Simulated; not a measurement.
# Sr4Cd2Sb4, a composed functional: a self-consistent calculation at fixed positions

Program: an electronic-structure code (development build), plane waves with its own PAW datasets. The cell is a known structure type with other elements put in, then strained and with its atoms displaced. It was generated, and needn't be a real material.

## Input

Lengths are in Å, energies in eV and positions fractional. Keys for the starting density, mixing and convergence are left out.

```yaml
crystal:
  lattice:
    - [4.794154, -0.010704, 0.002337]
    - [2.417427, -8.740614, 0.028175]
    - [-0.003988, 0.024248, -8.02872]
  atoms:
    - { symbol: Sr, position: [0.232683, 0.422156, 0.406963] }
    - { symbol: Sr, position: [0.732335, 0.541741, 0.897856] }
    - { symbol: Sr, position: [0.492042, 0.069904, 0.769105] }
    - { symbol: Sr, position: [0.550183, 0.902487, 0.252706] }
    - { symbol: Cd, position: [0.064691, 0.811759, 0.586974] }
    - { symbol: Cd, position: [0.902786, 0.212135, 0.087944] }
    - { symbol: Sb, position: [0.949925, 0.942187, 0.951594] }
    - { symbol: Sb, position: [0.912688, 0.109108, 0.46668] }
    - { symbol: Sb, position: [0.351615, 0.36428, 0.004897] }
    - { symbol: Sb, position: [0.622293, 0.673471, 0.446285] }
kpoints:
  mp_grid: { grid: [4, 2, 3], shift: [0.5, 0.0, 0.0] }
magnetization:
  spin_polarized: false
scf:
  occupations: { method: gaussian, width: 0.1496 }
  lower_state_search: "off"
hamiltonian:
  pseudopotentials: { kind: paw }
  xc:
    exchange: { pbe: { weight: 1.0, kappa: 1.034, mu: 0.1451 } }
    correlation: pbe
basis:
  ecutwfc: 420
```

## Result

- Free energy: -56075.4246 eV per cell, -5607.5425 eV per atom (its zero depends on the PAW datasets)
- Energy extrapolated to zero smearing: -56075.4246 eV per cell
- Valence electrons: 140
- k-points at the start of the run: 12
- Spin: not polarised

Electrons near each atom are the smooth valence density's integral over a sphere (radii in Å: Sr 1.40, Cd 1.40, Sb 1.40). The spheres may overlap, only waves up to 11 Å⁻¹ are summed, and the values aren't ionic charges.

| Atom | Electrons |
|---|---|
| Sr 1 | 7.99 |
| Sr 2 | 8.04 |
| Sr 3 | 8.19 |
| Sr 4 | 8.22 |
| Cd 5 | 18.74 |
| Cd 6 | 18.83 |
| Sb 7 | 13.33 |
| Sb 8 | 13.15 |
| Sb 9 | 13.32 |
| Sb 10 | 13.34 |

Long-wave Fourier components of the smooth valence density, as its integral over the cell times exp(-iG·r), in electrons:

| h k l | d, Å | Re | Im |
|---|---|---|---|
| 0 1 0 | 8.735 | 18.9 | -3.44 |
| 0 0 1 | 8.029 | 0.96 | -3.52 |
| 0 1 -1 | 5.929 | 9.79 | -37.8 |
| 0 1 1 | 5.893 | -15.4 | -27.7 |
| 1 1 0 | 4.629 | 21.8 | 6.23 |
| 1 0 0 | 4.618 | 21.3 | 13.2 |
| 0 2 0 | 4.367 | -7.58 | 5.56 |
| 1 1 -1 | 4.014 | 14.7 | -0.76 |
| 0 0 2 | 4.014 | 45.0 | 2.12 |
| 1 1 1 | 4.005 | -14.3 | 4.51 |
| 1 0 1 | 4.004 | 4.25 | 8.04 |
| 1 0 -1 | 4.002 | -6.93 | 0.55 |
| 0 2 -1 | 3.846 | 11.0 | 5.22 |
| 0 2 1 | 3.827 | 7.84 | 22.1 |

This state isn't known to be the ground state.
